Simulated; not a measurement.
# Cl, PBE: a self-consistent calculation at fixed positions

Program: an electronic-structure code (development build), plane waves with its own PAW datasets. The system is an isolated atom, molecule or cluster in a periodic box.

## Input

Lengths are in Å, energies in eV and positions fractional. Keys for the starting density, mixing and convergence are left out.

```yaml
crystal:
  lattice:
    - [8.488295, 0.0, 0.0]
    - [0.0, 5.923411, 0.0]
    - [0.0, 0.0, 9.735617]
  atoms:
    - { symbol: Cl, position: [0.288365, 0.52894, 0.950324] }
kpoints:
  mp_grid: { grid: [1, 1, 1], shift: [0.0, 0.0, 0.0] }
magnetization:
  spin_polarized: false
scf:
  occupations: { method: fermi_dirac }
  lower_state_search: "off"
hamiltonian:
  pseudopotentials: { kind: paw }
  xc: pbe
basis:
  ecutwfc: 420
```

## Result

- Free energy: -1077.9399 eV per cell, -1077.9399 eV per atom (its zero depends on the PAW datasets)
- Energy extrapolated to zero smearing: -1077.8047 eV per cell
- Valence electrons: 7
- k-points at the start of the run: 1
- Spin: not polarised

Electrons near each atom are the smooth valence density's integral over a sphere (radii in Å: Cl 1.28). The spheres may overlap, only waves up to 11 Å⁻¹ are summed, and the values aren't ionic charges.

| Atom | Electrons |
|---|---|
| Cl 1 | 5.82 |

Long-wave Fourier components of the smooth valence density, as its integral over the cell times exp(-iG·r), in electrons:

| h k l | d, Å | Re | Im |
|---|---|---|---|
| 0 0 1 | 9.736 | 6.20 | 2.00 |
| 1 0 0 | 8.488 | -1.52 | -6.19 |
| 1 0 1 | 6.398 | 0.42 | -5.92 |
| 1 0 -1 | 6.398 | -3.12 | -5.05 |
| 0 1 0 | 5.923 | -5.69 | 1.05 |
| 0 1 1 | 5.060 | -5.35 | -0.70 |
| 0 1 -1 | 5.060 | -4.75 | 2.56 |
| 0 0 2 | 4.868 | 4.28 | 3.08 |
| 1 1 0 | 4.858 | 2.17 | 4.81 |
| 1 -1 0 | 4.858 | 0.31 | 5.27 |
| 1 1 1 | 4.347 | 0.54 | 4.90 |
| 1 1 -1 | 4.347 | 3.30 | 3.65 |
| 1 -1 1 | 4.347 | -1.23 | 4.77 |
| 1 -1 -1 | 4.347 | 1.79 | 4.59 |

This state isn't known to be the ground state.
